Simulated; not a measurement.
# Ru2As4, a composed functional: a self-consistent calculation at fixed positions

Program: an electronic-structure code (development build), plane waves with its own PAW datasets. The cell is strained, with displaced atoms. It was generated, and needn't be a real material.

## Input

Lengths are in Å, energies in eV and positions fractional. Keys for the starting density, mixing and convergence are left out.

```yaml
crystal:
  lattice:
    - [5.299401, -0.043672, -0.004121]
    - [-0.04975, 5.841584, 0.080568]
    - [-0.002254, 0.038679, 2.855651]
  atoms:
    - { symbol: Ru, position: [0.996361, 0.990121, 0.986481] }
    - { symbol: Ru, position: [0.505671, 0.497498, 0.50146] }
    - { symbol: As, position: [0.174168, 0.36616, 0.012823] }
    - { symbol: As, position: [0.832785, 0.628965, 0.009168] }
    - { symbol: As, position: [0.661885, 0.124295, 0.503309] }
    - { symbol: As, position: [0.343734, 0.868096, 0.501379] }
kpoints:
  mp_grid: { grid: [2, 2, 4], shift: [0, 0, 0] }
magnetization:
  spin_polarized: false
scf:
  occupations: { method: fermi_dirac }
hamiltonian:
  pseudopotentials: { kind: paw }
  xc:
    exchange: pbe
    correlation: pbe
    exx: [{ coeff: 0.204, omega: 0.827 }, { coeff: 0.033 }]
basis:
  ecutwfc: 420
```

## Result

The hybrid ran on the mesh above. Its free energy and density were then corrected to a 4×3×6 mesh, by adding the change that a PBE run showed between the two meshes.

- Free energy: -31189.4827 eV per cell, -5198.2471 eV per atom (its zero depends on the PAW datasets)
- Valence electrons: 92
- k-points at the start of the run: 12
- Spin: not polarised

Electrons near each atom are the smooth valence density's integral over a sphere (radii in Å: Ru 1.40, As 1.40). The spheres may overlap, only waves up to 11 Å⁻¹ are summed, and the values aren't ionic charges.

| Atom | Electrons |
|---|---|
| Ru 1 | 15.83 |
| Ru 2 | 15.92 |
| As 3 | 14.59 |
| As 4 | 14.72 |
| As 5 | 14.68 |
| As 6 | 14.65 |

Long-wave Fourier components of the smooth valence density, as its integral over the cell times exp(-iG·r), in electrons:

| h k l | d, Å | Re | Im |
|---|---|---|---|
| 0 1 0 | 5.839 | 0.36 | 0.81 |
| 1 0 0 | 5.299 | -1.60 | 0.77 |
| 1 -1 0 | 3.957 | 8.37 | -0.40 |
| 1 1 0 | 3.892 | 6.39 | 0.95 |
| 0 2 0 | 2.920 | 16.3 | 1.38 |
| 0 0 1 | 2.855 | -0.08 | -0.17 |
| 2 0 0 | 2.649 | -0.59 | 0.49 |
| 0 1 1 | 2.593 | -8.26 | 1.85 |
| 1 -2 0 | 2.575 | -31.0 | 1.53 |
| 1 2 0 | 2.539 | 29.9 | 1.82 |
| 0 1 -1 | 2.538 | -8.02 | -1.48 |
| 1 0 -1 | 2.515 | 34.6 | -0.35 |
| 1 0 1 | 2.512 | 33.9 | -0.54 |
| 2 -1 0 | 2.428 | 23.2 | -0.83 |

This state isn't known to be the ground state.
